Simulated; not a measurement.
# F6PdHg, BLYP: a self-consistent calculation at fixed positions

Program: an electronic-structure code (development build), plane waves with its own PAW datasets. The cell is a known structure type with other elements put in, at an estimated volume. It was generated, and needn't be a real material.

## Input

Lengths are in Å, energies in eV and positions fractional. Keys for the starting density, mixing and convergence are left out.

```yaml
crystal:
  lattice:
    - [2.594495, 4.493792, 0.0]
    - [-2.594495, 4.493792, 0.0]
    - [0.0, -2.995861, 4.783652]
  atoms:
    - { symbol: F, position: [0.244, 0.624, 0.775] }
    - { symbol: F, position: [0.907, 0.244, 0.775] }
    - { symbol: F, position: [0.624, 0.907, 0.775] }
    - { symbol: F, position: [0.756, 0.376, 0.225] }
    - { symbol: F, position: [0.093, 0.756, 0.225] }
    - { symbol: F, position: [0.376, 0.093, 0.225] }
    - { symbol: Pd, position: [0.0, 0.0, 0.0] }
    - { symbol: Hg, position: [0.5, 0.5, 0.5] }
kpoints:
  mp_grid: { grid: [4, 4, 4], shift: [0.0, 0.0, 0.5] }
magnetization:
  spin_polarized: false
scf:
  occupations: { method: fermi_dirac }
  lower_state_search: "off"
hamiltonian:
  pseudopotentials: { kind: paw }
  xc: blyp
basis:
  ecutwfc: 420
```

## Result

- Free energy: -25687.0931 eV per cell, -3210.8866 eV per atom (its zero depends on the PAW datasets)
- Energy extrapolated to zero smearing: -25687.0927 eV per cell
- Valence electrons: 80
- k-points at the start of the run: 12
- Spin: not polarised

Electrons near each atom are the smooth valence density's integral over a sphere (radii in Å: F 0.96, Pd 1.40, Hg 1.40). The spheres may overlap, only waves up to 11 Å⁻¹ are summed, and the values aren't ionic charges.

| Atom | Electrons |
|---|---|
| F 1 | 6.69 |
| F 2 | 6.69 |
| F 3 | 6.69 |
| F 4 | 6.69 |
| F 5 | 6.69 |
| F 6 | 6.69 |
| Pd 7 | 17.89 |
| Hg 8 | 18.54 |

Long-wave Fourier components of the smooth valence density, as its integral over the cell times exp(-iG·r), in electrons:

| h k l | d, Å | Re | Im |
|---|---|---|---|
| 0 0 1 | 4.784 | 4.44 | 0.00 |
| 0 1 0 | 4.288 | 0.49 | 0.00 |
| 1 1 -1 | 4.288 | 0.49 | 0.00 |
| 1 0 0 | 4.288 | 0.49 | 0.00 |
| 0 1 -1 | 3.809 | 30.9 | 0.00 |
| 1 1 0 | 3.809 | 30.9 | 0.00 |
| 1 0 -1 | 3.809 | 30.9 | 0.00 |
| 0 1 1 | 2.804 | 20.1 | 0.00 |
| 1 0 1 | 2.804 | 20.1 | 0.00 |
| 1 1 -2 | 2.804 | 20.1 | 0.00 |
| 1 2 -1 | 2.595 | 6.53 | 0.00 |
| 1 -1 0 | 2.595 | 6.53 | 0.00 |
| 2 1 -1 | 2.595 | 6.53 | 0.00 |
| 1 1 1 | 2.419 | -1.58 | 0.00 |

This state isn't known to be the ground state.
